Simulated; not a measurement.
# W2Al2B2, r2SCAN: a self-consistent calculation at fixed positions

Program: an electronic-structure code (development build), plane waves with its own PAW datasets. The cell matches entry 4343329 of the Crystallography Open Database, at 0.972 times its volume per atom.

## Input

Lengths are in Å, energies in eV and positions fractional. Keys for the starting density, mixing and convergence are left out.

```yaml
crystal:
  lattice:
    - [3.17097, 0.0, 0.0]
    - [1.585485, -6.886431, 0.0]
    - [0.0, 0.0, -3.072323]
  atoms:
    - { symbol: W, position: [0.91002, 0.17996, 0.75] }
    - { symbol: W, position: [0.08998, 0.82004, 0.25] }
    - { symbol: Al, position: [0.30058, 0.39884, 0.25] }
    - { symbol: Al, position: [0.69942, 0.60116, 0.75] }
    - { symbol: B, position: [0.4645, 0.071, 0.25] }
    - { symbol: B, position: [0.5355, 0.929, 0.75] }
kpoints:
  mp_grid: { grid: [6, 3, 6], shift: [0.0, 0.5, 0.5] }
magnetization:
  spin_polarized: false
scf:
  occupations: { method: fermi_dirac }
  lower_state_search: "off"
hamiltonian:
  pseudopotentials: { kind: paw }
  xc: r2scan
basis:
  ecutwfc: 500
```

## Result

- Free energy: -22190.4376 eV per cell, -3698.4063 eV per atom (its zero depends on the PAW datasets)
- Energy extrapolated to zero smearing: -22190.4173 eV per cell
- Valence electrons: 40
- k-points at the start of the run: 30
- Spin: not polarised

Electrons near each atom are the smooth valence density's integral over a sphere (radii in Å: W 1.40, Al 1.40, B 1.15). The spheres may overlap, only waves up to 11 Å⁻¹ are summed, and the values aren't ionic charges.

| Atom | Electrons |
|---|---|
| W 1 | 12.89 |
| W 2 | 12.89 |
| Al 3 | 2.71 |
| Al 4 | 2.71 |
| B 5 | 3.43 |
| B 6 | 3.43 |

Long-wave Fourier components of the smooth valence density, as its integral over the cell times exp(-iG·r), in electrons:

| h k l | d, Å | Re | Im |
|---|---|---|---|
| 0 1 0 | 6.886 | 11.4 | 0.00 |
| 0 2 0 | 3.443 | -8.29 | 0.00 |
| 1 0 0 | 3.090 | 9.71 | 0.00 |
| 1 1 0 | 3.090 | 9.71 | 0.00 |
| 0 1 1 | 2.806 | 10.8 | 0.00 |
| 0 1 -1 | 2.806 | -10.8 | 0.00 |
| 1 2 0 | 2.609 | -2.90 | 0.00 |
| 1 -1 0 | 2.609 | -2.90 | 0.00 |
| 0 3 0 | 2.296 | -9.24 | 0.00 |
| 0 2 1 | 2.292 | 6.44 | 0.00 |
| 0 2 -1 | 2.292 | -6.44 | 0.00 |
| 1 0 1 | 2.179 | -5.14 | 0.00 |
| 1 0 -1 | 2.179 | 5.14 | 0.00 |
| 1 1 1 | 2.179 | 5.14 | 0.00 |

This state isn't known to be the ground state.
